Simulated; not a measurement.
# Cu4Bi4S8, a composed functional: a self-consistent calculation at fixed positions

Program: an electronic-structure code (development build), plane waves with its own PAW datasets. The cell matches entry 9009502 of the Crystallography Open Database, at 0.993 times its volume per atom.

## Input

Lengths are in Å, energies in eV and positions fractional. Keys for the starting density, mixing and convergence are left out.

```yaml
crystal:
  lattice:
    - [6.126025, 0.0, 0.0]
    - [0.0, 3.909352, 0.0]
    - [0.0, 0.0, 14.487874]
  atoms:
    - { symbol: Cu, position: [0.746, 0.75, 0.1721] }
    - { symbol: Cu, position: [0.754, 0.25, 0.6721] }
    - { symbol: Cu, position: [0.246, 0.75, 0.3279] }
    - { symbol: Cu, position: [0.254, 0.25, 0.8279] }
    - { symbol: Bi, position: [0.2318, 0.25, 0.0638] }
    - { symbol: Bi, position: [0.2682, 0.75, 0.5638] }
    - { symbol: Bi, position: [0.7318, 0.25, 0.4362] }
    - { symbol: Bi, position: [0.7682, 0.75, 0.9362] }
    - { symbol: S, position: [0.647, 0.25, 0.102] }
    - { symbol: S, position: [0.853, 0.75, 0.602] }
    - { symbol: S, position: [0.147, 0.25, 0.398] }
    - { symbol: S, position: [0.353, 0.75, 0.898] }
    - { symbol: S, position: [0.129, 0.75, 0.182] }
    - { symbol: S, position: [0.371, 0.25, 0.682] }
    - { symbol: S, position: [0.629, 0.75, 0.318] }
    - { symbol: S, position: [0.871, 0.25, 0.818] }
kpoints:
  mp_grid: { grid: [3, 5, 2], shift: [0.5, 0.0, 0.0] }
magnetization:
  spin_polarized: false
scf:
  occupations: { method: fermi_dirac }
  lower_state_search: "off"
hamiltonian:
  pseudopotentials: { kind: paw }
  xc: { exchange: { rpbe: 0.5, pbe: 0.5 }, correlation: lyp }
basis:
  ecutwfc: 420
```

## Result

- Free energy: -83309.8735 eV per cell, -5206.8671 eV per atom (its zero depends on the PAW datasets)
- Energy extrapolated to zero smearing: -83309.8606 eV per cell
- Valence electrons: 184
- k-points at the start of the run: 12
- Spin: not polarised

Electrons near each atom are the smooth valence density's integral over a sphere (radii in Å: Cu 1.40, Bi 1.40, S 1.32). The spheres may overlap, only waves up to 11 Å⁻¹ are summed, and the values aren't ionic charges.

| Atom | Electrons |
|---|---|
| Cu 1 | 18.82 |
| Cu 2 | 18.82 |
| Cu 3 | 18.82 |
| Cu 4 | 18.82 |
| Bi 5 | 12.71 |
| Bi 6 | 12.71 |
| Bi 7 | 12.71 |
| Bi 8 | 12.71 |
| S 9 | 5.41 |
| S 10 | 5.41 |
| S 11 | 5.41 |
| S 12 | 5.41 |
| S 13 | 5.42 |
| S 14 | 5.42 |
| S 15 | 5.42 |
| S 16 | 5.42 |

Long-wave Fourier components of the smooth valence density, as its integral over the cell times exp(-iG·r), in electrons:

| h k l | d, Å | Re | Im |
|---|---|---|---|
| 0 0 2 | 7.244 | -11.7 | 0.00 |
| 1 0 1 | 5.642 | 0.38 | 0.00 |
| 1 0 -1 | 5.642 | 0.38 | 0.00 |
| 1 0 2 | 4.678 | 28.2 | 0.00 |
| 1 0 -2 | 4.678 | -28.2 | 0.00 |
| 1 0 3 | 3.792 | -3.32 | 0.00 |
| 1 0 -3 | 3.792 | -3.32 | 0.00 |
| 0 1 1 | 3.774 | 45.6 | 0.00 |
| 0 1 -1 | 3.774 | -45.6 | 0.00 |
| 0 0 4 | 3.622 | -38.2 | 0.00 |
| 1 1 1 | 3.213 | -47.8 | 0.00 |
| 1 1 -1 | 3.213 | -47.8 | 0.00 |
| 1 -1 1 | 3.213 | 47.8 | 0.00 |
| 1 -1 -1 | 3.213 | 47.8 | 0.00 |

This state isn't known to be the ground state.
